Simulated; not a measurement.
# Cu2Y2B2, RPBE: a self-consistent calculation at fixed positions

Program: an electronic-structure code (development build), plane waves with its own PAW datasets. The cell is a known structure type with other elements put in, then strained and with its atoms displaced. It was generated, and needn't be a real material.

## Input

Lengths are in Å, energies in eV and positions fractional. Keys for the starting density, mixing and convergence are left out.

```yaml
crystal:
  lattice:
    - [3.878063, 0.01494, -0.003311]
    - [-1.926094, 3.33402, 0.022937]
    - [-0.005947, 0.044134, 6.906157]
  atoms:
    - { symbol: Cu, position: [0.319351, 0.660131, 0.249542] }
    - { symbol: Cu, position: [0.66205, 0.344271, 0.75498] }
    - { symbol: "Y", position: [0.002279, 0.011134, 0.999378] }
    - { symbol: "Y", position: [0.009557, 0.011581, 0.510367] }
    - { symbol: B, position: [0.349313, 0.67827, 0.74936] }
    - { symbol: B, position: [0.680176, 0.338524, 0.248422] }
kpoints:
  mp_grid: { grid: [5, 5, 3], shift: [0.5, 0.0, 0.5] }
magnetization:
  spin_polarized: false
scf:
  occupations: { method: fermi_dirac, width: 0.0179 }
  lower_state_search: "off"
hamiltonian:
  pseudopotentials: { kind: paw }
  xc: rpbe
basis:
  ecutwfc: 420
```

## Result

- Free energy: -21286.2642 eV per cell, -3547.7107 eV per atom (its zero depends on the PAW datasets)
- Energy extrapolated to zero smearing: -21286.2595 eV per cell
- Valence electrons: 66
- k-points at the start of the run: 38
- Spin: not polarised

Electrons near each atom are the smooth valence density's integral over a sphere (radii in Å: Cu 1.40, Y 1.40, B 1.15). The spheres may overlap, only waves up to 11 Å⁻¹ are summed, and the values aren't ionic charges.

| Atom | Electrons |
|---|---|
| Cu 1 | 18.84 |
| Cu 2 | 18.90 |
| Y 3 | 8.98 |
| Y 4 | 8.97 |
| B 5 | 2.68 |
| B 6 | 2.64 |

Long-wave Fourier components of the smooth valence density, as its integral over the cell times exp(-iG·r), in electrons:

| h k l | d, Å | Re | Im |
|---|---|---|---|
| 0 0 1 | 6.906 | 0.65 | 0.64 |
| 0 0 2 | 3.453 | -22.1 | 0.07 |
| 1 0 0 | 3.365 | -4.22 | -1.15 |
| 1 -1 0 | 3.343 | -4.35 | -0.56 |
| 0 1 0 | 3.341 | -6.42 | -0.52 |
| 1 0 1 | 3.031 | -23.4 | -0.77 |
| 0 1 1 | 3.023 | 21.7 | -0.19 |
| 1 0 -1 | 3.019 | 22.9 | 1.99 |
| 1 -1 -1 | 3.018 | -23.3 | -2.49 |
| 1 -1 1 | 3.000 | 22.9 | 2.14 |
| 0 1 -1 | 2.993 | -22.2 | -0.50 |
| 0 1 2 | 2.417 | 23.5 | -1.70 |
| 1 0 2 | 2.416 | 20.1 | -0.48 |
| 1 -1 -2 | 2.411 | 20.2 | 1.85 |

This state isn't known to be the ground state.
